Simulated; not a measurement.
# H4Co2, a composed functional: a self-consistent calculation at fixed positions

Program: an electronic-structure code (development build), plane waves with its own PAW datasets. The cell is a known structure type with other elements put in, at an estimated volume. It was generated, and needn't be a real material.

## Input

Lengths are in Å, energies in eV and positions fractional. Keys for the starting density, mixing and convergence are left out.

```yaml
crystal:
  lattice:
    - [0.0, 0.0, 3.829852]
    - [3.847816, 0.0, 0.0]
    - [1.923908, 3.594589, -1.914926]
  atoms:
    - { symbol: H, position: [0.11501, 0.09919, 0.23002] }
    - { symbol: H, position: [0.88499, 0.90081, 0.76998] }
    - { symbol: H, position: [0.38499, 0.32921, 0.76998] }
    - { symbol: H, position: [0.61501, 0.67079, 0.23002] }
    - { symbol: Co, position: [0.25, 0.0, 0.0] }
    - { symbol: Co, position: [0.75, 0.0, 0.0] }
kpoints:
  mp_grid: { grid: [5, 5, 5], shift: [0.0, 0.0, 0.0] }
magnetization:
  spin_polarized: false
scf:
  occupations: { method: fermi_dirac }
  lower_state_search: "off"
hamiltonian:
  pseudopotentials: { kind: paw }
  xc:
    exchange: { pbe: { weight: 1.0, kappa: 1.206, mu: 0.1023 } }
    correlation: { pbe: { weight: 1.0, beta: 0.0708 } }
basis:
  ecutwfc: 420
```

## Result

- Free energy: -10214.1745 eV per cell, -1702.3624 eV per atom (its zero depends on the PAW datasets)
- Energy extrapolated to zero smearing: -10214.1250 eV per cell
- Valence electrons: 38
- k-points at the start of the run: 27
- Spin: not polarised

Electrons near each atom are the smooth valence density's integral over a sphere (radii in Å: H 0.66, Co 1.39). The spheres may overlap, only waves up to 11 Å⁻¹ are summed, and the values aren't ionic charges.

| Atom | Electrons |
|---|---|
| H 1 | 0.74 |
| H 2 | 0.74 |
| H 3 | 0.74 |
| H 4 | 0.74 |
| Co 5 | 18.48 |
| Co 6 | 18.48 |

Long-wave Fourier components of the smooth valence density, as its integral over the cell times exp(-iG·r), in electrons:

| h k l | d, Å | Re | Im |
|---|---|---|---|
| 0 0 1 | 3.595 | 27.6 | 0.00 |
| 0 1 0 | 3.393 | 27.1 | 0.00 |
| 0 1 1 | 3.393 | 27.1 | 0.00 |
| 1 1 1 | 2.166 | -1.85 | 0.00 |
| 1 1 -1 | 2.166 | 1.85 | 0.00 |
| 1 -1 0 | 2.166 | 1.85 | 0.00 |
| 1 -1 -2 | 2.166 | -1.85 | 0.00 |
| 0 1 2 | 2.034 | 19.1 | 0.00 |
| 0 1 -1 | 2.034 | 19.1 | 0.00 |
| 0 2 1 | 1.924 | 17.2 | 0.00 |
| 2 0 -1 | 1.915 | -16.9 | 0.00 |
| 0 0 2 | 1.797 | 16.0 | 0.00 |
| 0 2 0 | 1.696 | 16.1 | 0.00 |
| 0 2 2 | 1.696 | 16.1 | 0.00 |

This state isn't known to be the ground state.
